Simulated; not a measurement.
# Pt4Os, a composed functional: a self-consistent calculation at fixed positions

Program: an electronic-structure code (development build), plane waves with its own PAW datasets. The cell is a crystal's, with a point defect. It was generated, and needn't be a real material.

## Input

Lengths are in Å, energies in eV and positions fractional. Keys for the starting density, mixing and convergence are left out.

```yaml
crystal:
  lattice:
    - [5.159379, 0.00905, 0.035859]
    - [-2.571852, 4.501934, -0.017275]
    - [0.028995, 0.000611, 4.171471]
  atoms:
    - { symbol: Pt, position: [0.515668, 0.522739, 0.409696] }
    - { symbol: Pt, position: [0.015057, 0.542052, 0.53458] }
    - { symbol: Pt, position: [0.346228, 0.660159, 0.93504] }
    - { symbol: Pt, position: [0.628834, 0.291983, 0.059803] }
    - { symbol: Os, position: [0.892688, 0.907031, 0.052159] }
kpoints:
  mp_grid: { grid: [4, 4, 4], shift: [0.5, 0.5, 0.5] }
magnetization:
  spin_polarized: false
scf:
  occupations: { method: fermi_dirac }
  lower_state_search: "off"
hamiltonian:
  pseudopotentials: { kind: paw }
  xc:
    exchange: { pbe: { weight: 1.0, kappa: 1.018, mu: 0.1635 } }
    correlation: pbe
basis:
  ecutwfc: 420
```

## Result

- Free energy: -61043.3899 eV per cell, -12208.6780 eV per atom (its zero depends on the PAW datasets)
- Energy extrapolated to zero smearing: -61043.2668 eV per cell
- Valence electrons: 88
- k-points at the start of the run: 32
- Spin: not polarised

Electrons near each atom are the smooth valence density's integral over a sphere (radii in Å: Pt 1.40, Os 1.40). The spheres may overlap, only waves up to 11 Å⁻¹ are summed, and the values aren't ionic charges.

| Atom | Electrons |
|---|---|
| Pt 1 | 17.71 |
| Pt 2 | 17.20 |
| Pt 3 | 17.39 |
| Pt 4 | 17.33 |
| Os 5 | 14.51 |

Long-wave Fourier components of the smooth valence density, as its integral over the cell times exp(-iG·r), in electrons:

| h k l | d, Å | Re | Im |
|---|---|---|---|
| 0 1 0 | 4.506 | -28.7 | 10.8 |
| 1 0 0 | 4.484 | -8.27 | 6.32 |
| 1 -1 0 | 4.471 | -0.64 | 0.27 |
| 0 0 1 | 4.171 | 11.4 | -7.73 |
| 1 0 1 | 3.073 | 1.62 | 11.0 |
| 1 -1 1 | 3.068 | -5.75 | -8.11 |
| 0 1 1 | 3.062 | 12.8 | -0.83 |
| 0 1 -1 | 3.061 | 24.3 | -0.49 |
| 1 0 -1 | 3.036 | -16.6 | -1.59 |
| 1 -1 -1 | 3.032 | 7.24 | 13.4 |
| 1 1 0 | 2.600 | 20.0 | 12.4 |
| 1 -2 0 | 2.592 | 23.9 | -5.58 |
| 2 -1 0 | 2.579 | 4.99 | 5.24 |
| 0 2 0 | 2.253 | 6.44 | -3.18 |

This state isn't known to be the ground state.
